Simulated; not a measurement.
# Cl5Sm, BLYP: a self-consistent calculation at fixed positions

Program: an electronic-structure code (development build), plane waves with its own PAW datasets. The cell is a known structure type with other elements put in, at an estimated volume. It was generated, and needn't be a real material.

## Input

Lengths are in Å, energies in eV and positions fractional. Keys for the starting density, mixing and convergence are left out.

```yaml
crystal:
  lattice:
    - [3.057093, 5.295035, 0.0]
    - [-3.057093, 5.295035, 0.0]
    - [0.0, 0.0, 5.115952]
  atoms:
    - { symbol: Cl, position: [0.3333, 0.3334, 0.0] }
    - { symbol: Cl, position: [0.6666, 0.6667, 0.0] }
    - { symbol: Cl, position: [0.5, 0.5, 0.5] }
    - { symbol: Cl, position: [0.5, 0.0, 0.5] }
    - { symbol: Cl, position: [0.0, 0.5, 0.5] }
    - { symbol: Sm, position: [0.0, 0.0, 0.0] }
kpoints:
  mp_grid: { grid: [4, 4, 4], shift: [0.0, 0.0, 0.0] }
magnetization:
  spin_polarized: false
scf:
  occupations: { method: fermi_dirac }
  lower_state_search: "off"
hamiltonian:
  pseudopotentials: { kind: paw }
  xc: blyp
basis:
  ecutwfc: 420
```

## Result

- Free energy: -13686.3563 eV per cell, -2281.0594 eV per atom (its zero depends on the PAW datasets)
- Energy extrapolated to zero smearing: -13686.0767 eV per cell
- Valence electrons: 51
- k-points at the start of the run: 21
- Spin: not polarised

Electrons near each atom are the smooth valence density's integral over a sphere (radii in Å: Cl 1.28, Sm 1.40). The spheres may overlap, only waves up to 11 Å⁻¹ are summed, and the values aren't ionic charges.

| Atom | Electrons |
|---|---|
| Cl 1 | 6.06 |
| Cl 2 | 6.06 |
| Cl 3 | 6.01 |
| Cl 4 | 6.01 |
| Cl 5 | 6.01 |
| Sm 6 | 13.39 |

Long-wave Fourier components of the smooth valence density, as its integral over the cell times exp(-iG·r), in electrons:

| h k l | d, Å | Re | Im |
|---|---|---|---|
| 0 1 0 | 5.295 | 0.83 | 0.00 |
| 1 0 0 | 5.295 | 0.83 | 0.00 |
| 1 1 0 | 5.295 | 0.84 | 0.00 |
| 0 0 1 | 5.116 | 6.72 | 0.00 |
| 0 1 1 | 3.679 | 10.1 | 0.00 |
| 0 1 -1 | 3.679 | 10.1 | 0.00 |
| 1 0 1 | 3.679 | 10.1 | 0.00 |
| 1 0 -1 | 3.679 | 10.1 | 0.00 |
| 1 1 1 | 3.679 | 10.1 | 0.00 |
| 1 1 -1 | 3.679 | 10.1 | 0.00 |
| 1 -1 0 | 3.057 | 12.2 | 0.00 |
| 1 2 0 | 3.057 | 12.2 | 0.00 |
| 2 1 0 | 3.057 | 12.2 | 0.00 |
| 0 2 0 | 2.647 | 13.4 | 0.00 |

A later search on this cell and these settings reached a state 1.2 meV per atom lower, so the state above isn't the ground state.
